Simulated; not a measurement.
# Na4Sr2In8, r2SCAN: a self-consistent calculation at fixed positions

Program: an electronic-structure code (development build), plane waves with its own PAW datasets. The cell is a known structure type with other elements put in, at an estimated volume. It was generated, and needn't be a real material.

## Input

Lengths are in Å, energies in eV and positions fractional. Keys for the starting density, mixing and convergence are left out.

```yaml
crystal:
  lattice:
    - [0.0, 6.651935, 0.0]
    - [9.436223, -3.325968, 0.0]
    - [0.453359, 0.0, -6.59077]
  atoms:
    - { symbol: Na, position: [0.1994, 0.5962, 0.1999] }
    - { symbol: Na, position: [0.6032, 0.4038, 0.3001] }
    - { symbol: Na, position: [0.8006, 0.4038, 0.8001] }
    - { symbol: Na, position: [0.3968, 0.5962, 0.6999] }
    - { symbol: Sr, position: [0.7786, 0.0, 0.75] }
    - { symbol: Sr, position: [0.2214, 0.0, 0.25] }
    - { symbol: In, position: [0.21534, 0.8451, 0.77201] }
    - { symbol: In, position: [0.37024, 0.1549, 0.72799] }
    - { symbol: In, position: [0.78466, 0.1549, 0.22799] }
    - { symbol: In, position: [0.62976, 0.8451, 0.27201] }
    - { symbol: In, position: [0.82875, 0.69582, 0.01422] }
    - { symbol: In, position: [0.13293, 0.30418, 0.48578] }
    - { symbol: In, position: [0.17125, 0.30418, 0.98578] }
    - { symbol: In, position: [0.86707, 0.69582, 0.51422] }
kpoints:
  mp_grid: { grid: [3, 2, 3], shift: [0.5, 0.0, 0.0] }
magnetization:
  spin_polarized: false
scf:
  occupations: { method: fermi_dirac }
  lower_state_search: "off"
hamiltonian:
  pseudopotentials: { kind: paw }
  xc: r2scan
basis:
  ecutwfc: 500
```

## Result

- Free energy: -57962.7350 eV per cell, -4140.1954 eV per atom (its zero depends on the PAW datasets)
- Energy extrapolated to zero smearing: -57962.5776 eV per cell
- Valence electrons: 160
- k-points at the start of the run: 10
- Spin: not polarised

Electrons near each atom are the smooth valence density's integral over a sphere (radii in Å: Na 1.40, Sr 1.40, In 1.40). The spheres may overlap, only waves up to 11 Å⁻¹ are summed, and the values aren't ionic charges.

| Atom | Electrons |
|---|---|
| Na 1 | 8.25 |
| Na 2 | 8.25 |
| Na 3 | 8.25 |
| Na 4 | 8.25 |
| Sr 5 | 7.99 |
| Sr 6 | 7.99 |
| In 7 | 11.48 |
| In 8 | 11.48 |
| In 9 | 11.48 |
| In 10 | 11.48 |
| In 11 | 11.45 |
| In 12 | 11.45 |
| In 13 | 11.45 |
| In 14 | 11.45 |

Long-wave Fourier components of the smooth valence density, as its integral over the cell times exp(-iG·r), in electrons:

| h k l | d, Å | Re | Im |
|---|---|---|---|
| 0 1 0 | 9.414 | 0.86 | 0.00 |
| 1 0 0 | 6.272 | 10.1 | 0.00 |
| 1 -1 0 | 6.272 | 10.1 | 0.00 |
| 0 2 0 | 4.707 | -22.0 | 0.00 |
| 1 0 1 | 4.596 | 19.8 | 0.00 |
| 1 -1 -1 | 4.596 | -19.8 | 0.00 |
| 1 1 0 | 4.565 | -17.6 | 0.00 |
| 1 -2 0 | 4.565 | -17.6 | 0.00 |
| 1 -1 1 | 4.492 | 12.1 | 0.00 |
| 1 0 -1 | 4.492 | -12.1 | 0.00 |
| 1 1 1 | 3.844 | 4.99 | 0.00 |
| 1 -2 -1 | 3.844 | -4.99 | 0.00 |
| 1 -2 1 | 3.668 | 4.36 | 0.00 |
| 1 1 -1 | 3.668 | -4.34 | 0.00 |

This state isn't known to be the ground state.
